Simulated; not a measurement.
# Ge8Y4Li4, a composed functional: a self-consistent calculation at fixed positions

Program: an electronic-structure code (development build), plane waves with its own PAW datasets. The cell is a known structure type with other elements put in, at an estimated volume. It was generated, and needn't be a real material.

## Input

Lengths are in Å, energies in eV and positions fractional. Keys for the starting density, mixing and convergence are left out.

```yaml
crystal:
  lattice:
    - [7.926028, 0.0, 0.0]
    - [0.0, 3.900429, 0.0]
    - [0.0, 0.0, 10.808791]
  atoms:
    - { symbol: Ge, position: [0.22444, 0.25, 0.06658] }
    - { symbol: Ge, position: [0.27556, 0.75, 0.56658] }
    - { symbol: Ge, position: [0.72444, 0.25, 0.43342] }
    - { symbol: Ge, position: [0.77556, 0.75, 0.93342] }
    - { symbol: Ge, position: [0.16592, 0.25, 0.67761] }
    - { symbol: Ge, position: [0.33408, 0.75, 0.17761] }
    - { symbol: Ge, position: [0.66592, 0.25, 0.82239] }
    - { symbol: Ge, position: [0.83408, 0.75, 0.32239] }
    - { symbol: "Y", position: [0.13576, 0.25, 0.36577] }
    - { symbol: "Y", position: [0.36424, 0.75, 0.86577] }
    - { symbol: "Y", position: [0.63576, 0.25, 0.13423] }
    - { symbol: "Y", position: [0.86424, 0.75, 0.63423] }
    - { symbol: Li, position: [0.4973, 0.25, 0.613] }
    - { symbol: Li, position: [0.0027, 0.75, 0.113] }
    - { symbol: Li, position: [0.9973, 0.25, 0.887] }
    - { symbol: Li, position: [0.5027, 0.75, 0.387] }
kpoints:
  mp_grid: { grid: [3, 5, 2], shift: [0.5, 0.5, 0.5] }
magnetization:
  spin_polarized: false
scf:
  occupations: { method: gaussian, width: 0.0247 }
  lower_state_search: "off"
hamiltonian:
  pseudopotentials: { kind: paw }
  xc: { exchange: r2scan, correlation: pbe }
basis:
  ecutwfc: 500
```

## Result

- Free energy: -50687.4089 eV per cell, -3167.9631 eV per atom (its zero depends on the PAW datasets)
- Energy extrapolated to zero smearing: -50687.4087 eV per cell
- Valence electrons: 168
- k-points at the start of the run: 6
- Spin: not polarised

Electrons near each atom are the smooth valence density's integral over a sphere (radii in Å: Ge 1.40, Y 1.40, Li 1.40). The spheres may overlap, only waves up to 11 Å⁻¹ are summed, and the values aren't ionic charges.

| Atom | Electrons |
|---|---|
| Ge 1 | 13.12 |
| Ge 2 | 13.12 |
| Ge 3 | 13.12 |
| Ge 4 | 13.12 |
| Ge 5 | 13.12 |
| Ge 6 | 13.12 |
| Ge 7 | 13.12 |
| Ge 8 | 13.12 |
| Y 9 | 8.72 |
| Y 10 | 8.72 |
| Y 11 | 8.72 |
| Y 12 | 8.72 |
| Li 13 | 2.82 |
| Li 14 | 2.82 |
| Li 15 | 2.82 |
| Li 16 | 2.82 |

Long-wave Fourier components of the smooth valence density, as its integral over the cell times exp(-iG·r), in electrons:

| h k l | d, Å | Re | Im |
|---|---|---|---|
| 1 0 1 | 6.392 | -11.6 | 0.00 |
| 1 0 -1 | 6.392 | -11.6 | 0.00 |
| 0 0 2 | 5.404 | 0.34 | 0.00 |
| 1 0 2 | 4.465 | -43.6 | 0.00 |
| 1 0 -2 | 4.465 | 43.6 | 0.00 |
| 2 0 0 | 3.963 | -58.8 | 0.00 |
| 2 0 1 | 3.721 | 8.83 | 0.00 |
| 2 0 -1 | 3.721 | -8.83 | 0.00 |
| 0 1 1 | 3.669 | 8.16 | 0.00 |
| 0 1 -1 | 3.669 | -8.16 | 0.00 |
| 1 1 1 | 3.329 | -10.2 | 0.00 |
| 1 1 -1 | 3.329 | -10.2 | 0.00 |
| 1 -1 1 | 3.329 | 10.2 | 0.00 |
| 1 -1 -1 | 3.329 | 10.2 | 0.00 |

This state isn't known to be the ground state.
